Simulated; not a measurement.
# ZrBa2Sb2, PBE: a self-consistent calculation at fixed positions

Program: an electronic-structure code (development build), plane waves with its own PAW datasets. The cell is a known structure type with other elements put in, then strained and with its atoms displaced. It was generated, and needn't be a real material.

## Input

Lengths are in Å, energies in eV and positions fractional. Keys for the starting density, mixing and convergence are left out.

```yaml
crystal:
  lattice:
    - [-2.311553, 3.727494, 4.801261]
    - [4.592864, -0.005069, -0.010734]
    - [2.303438, 3.690575, -4.776528]
  atoms:
    - { symbol: Zr, position: [0.925318, 0.963762, 0.997742] }
    - { symbol: Ba, position: [0.705461, 0.266107, 0.286434] }
    - { symbol: Ba, position: [0.297118, 0.79649, 0.726152] }
    - { symbol: Sb, position: [0.728468, 0.583032, 0.669365] }
    - { symbol: Sb, position: [0.331674, 0.505632, 0.330144] }
kpoints:
  mp_grid: { grid: [3, 4, 3], shift: [0.5, 0.5, 0.0] }
magnetization:
  spin_polarized: false
scf:
  occupations: { method: fermi_dirac, width: 0.0145 }
  lower_state_search: "off"
hamiltonian:
  pseudopotentials: { kind: paw }
  xc: pbe
basis:
  ecutwfc: 420
```

## Result

- Free energy: -29052.7770 eV per cell, -5810.5554 eV per atom (its zero depends on the PAW datasets)
- Energy extrapolated to zero smearing: -29052.7759 eV per cell
- Valence electrons: 62
- k-points at the start of the run: 18
- Spin: not polarised

Electrons near each atom are the smooth valence density's integral over a sphere (radii in Å: Zr 1.40, Ba 1.40, Sb 1.40). The spheres may overlap, only waves up to 11 Å⁻¹ are summed, and the values aren't ionic charges.

| Atom | Electrons |
|---|---|
| Zr 1 | 9.88 |
| Ba 2 | 7.50 |
| Ba 3 | 7.43 |
| Sb 4 | 13.28 |
| Sb 5 | 13.23 |

Long-wave Fourier components of the smooth valence density, as its integral over the cell times exp(-iG·r), in electrons:

| h k l | d, Å | Re | Im |
|---|---|---|---|
| 1 0 0 | 5.881 | -3.53 | 5.95 |
| 0 0 1 | 5.843 | -5.48 | 0.20 |
| 1 0 -1 | 4.783 | 19.8 | -1.01 |
| 1 -1 -1 | 4.148 | -10.5 | 0.76 |
| 0 1 0 | 4.133 | -12.0 | 7.59 |
| 1 -1 0 | 3.909 | 9.11 | 1.03 |
| 0 1 1 | 3.901 | 2.84 | 2.79 |
| 1 0 1 | 3.709 | 1.94 | 5.73 |
| 2 -1 -1 | 3.038 | 16.5 | 4.24 |
| 1 -1 -2 | 3.024 | 18.9 | 3.40 |
| 1 1 0 | 3.022 | 12.0 | 1.84 |
| 0 1 -1 | 3.016 | 23.9 | -3.06 |
| 2 0 0 | 2.941 | -15.2 | 9.84 |
| 2 0 -1 | 2.937 | 5.70 | 5.48 |

This state isn't known to be the ground state.
